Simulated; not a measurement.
# V2F4, HSE06: a self-consistent calculation at fixed positions

Program: an electronic-structure code (development build), plane waves with its own PAW datasets. The cell is a known structure type with other elements put in, at an estimated volume. It was generated, and needn't be a real material.

## Input

Lengths are in Å, energies in eV and positions fractional. Keys for the starting density, mixing and convergence are left out.

```yaml
crystal:
  lattice:
    - [4.466619, 0.0, 0.0]
    - [0.0, 4.466619, 0.0]
    - [0.0, 0.0, 2.947486]
  atoms:
    - { symbol: V, position: [0.0, 0.0, 0.0], spin: 2.0 }
    - { symbol: V, position: [0.5, 0.5, 0.5], spin: 2.0 }
    - { symbol: F, position: [0.303, 0.303, 0.0], spin: 0.0 }
    - { symbol: F, position: [0.197, 0.803, 0.5], spin: 0.0 }
    - { symbol: F, position: [0.697, 0.697, 0.0], spin: 0.0 }
    - { symbol: F, position: [0.803, 0.197, 0.5], spin: 0.0 }
kpoints:
  mp_grid: { grid: [2, 2, 4], shift: [0, 0, 0] }
magnetization:
  spin_polarized: true
scf:
  occupations: { method: methfessel_paxton, width: 0.03 }
  lower_state_search: full
hamiltonian:
  pseudopotentials: { kind: paw }
  xc: hse06
basis:
  ecutwfc: 420
```

## Result

The hybrid ran on the mesh above. Its free energy and density were then corrected to a 4×4×6 mesh, by adding the change that a PBE run showed between the two meshes.

- Free energy: -9060.2672 eV per cell, -1510.0445 eV per atom (its zero depends on the PAW datasets)
- Valence electrons: 54
- Spin: collinear
- Total spin moment of the cell: about 0.0 μB

Electrons near each atom are the smooth valence density's integral over a sphere (radii in Å: V 1.40, F 0.96). The spheres may overlap, only waves up to 11 Å⁻¹ are summed, and the values aren't ionic charges. The spin moments are the program's own, from other spheres that don't overlap.

| Atom | Electrons | Spin moment, μB |
|---|---|---|
| V 1 | 13.41 | -2.10 |
| V 2 | 13.41 | 2.10 |
| F 3 | 6.91 | 0.02 |
| F 4 | 6.91 | -0.02 |
| F 5 | 6.91 | 0.02 |
| F 6 | 6.91 | -0.02 |

Long-wave Fourier components of the smooth valence density, as its integral over the cell times exp(-iG·r), in electrons:

| h k l | d, Å | Re | Im |
|---|---|---|---|
| 1 1 0 | 3.158 | 19.8 | 0.00 |
| 1 -1 0 | 3.158 | 19.8 | 0.00 |
| 0 1 1 | 2.460 | 8.21 | 0.00 |
| 0 1 -1 | 2.460 | 8.21 | 0.00 |
| 1 0 1 | 2.460 | 8.21 | 0.00 |
| 1 0 -1 | 2.460 | 8.21 | 0.00 |
| 0 2 0 | 2.233 | -0.80 | 0.00 |
| 2 0 0 | 2.233 | -0.80 | 0.00 |
| 1 1 1 | 2.155 | -15.5 | 0.00 |
| 1 1 -1 | 2.155 | -15.5 | 0.00 |
| 1 -1 1 | 2.155 | 15.5 | 0.00 |
| 1 -1 -1 | 2.155 | 15.5 | 0.00 |
| 1 2 0 | 1.998 | 9.41 | 0.00 |
| 1 -2 0 | 1.998 | -9.41 | 0.00 |

This state isn't known to be the ground state. A hybrid can settle in a wrong state on a partly filled d or f shell, so these values are doubtful.
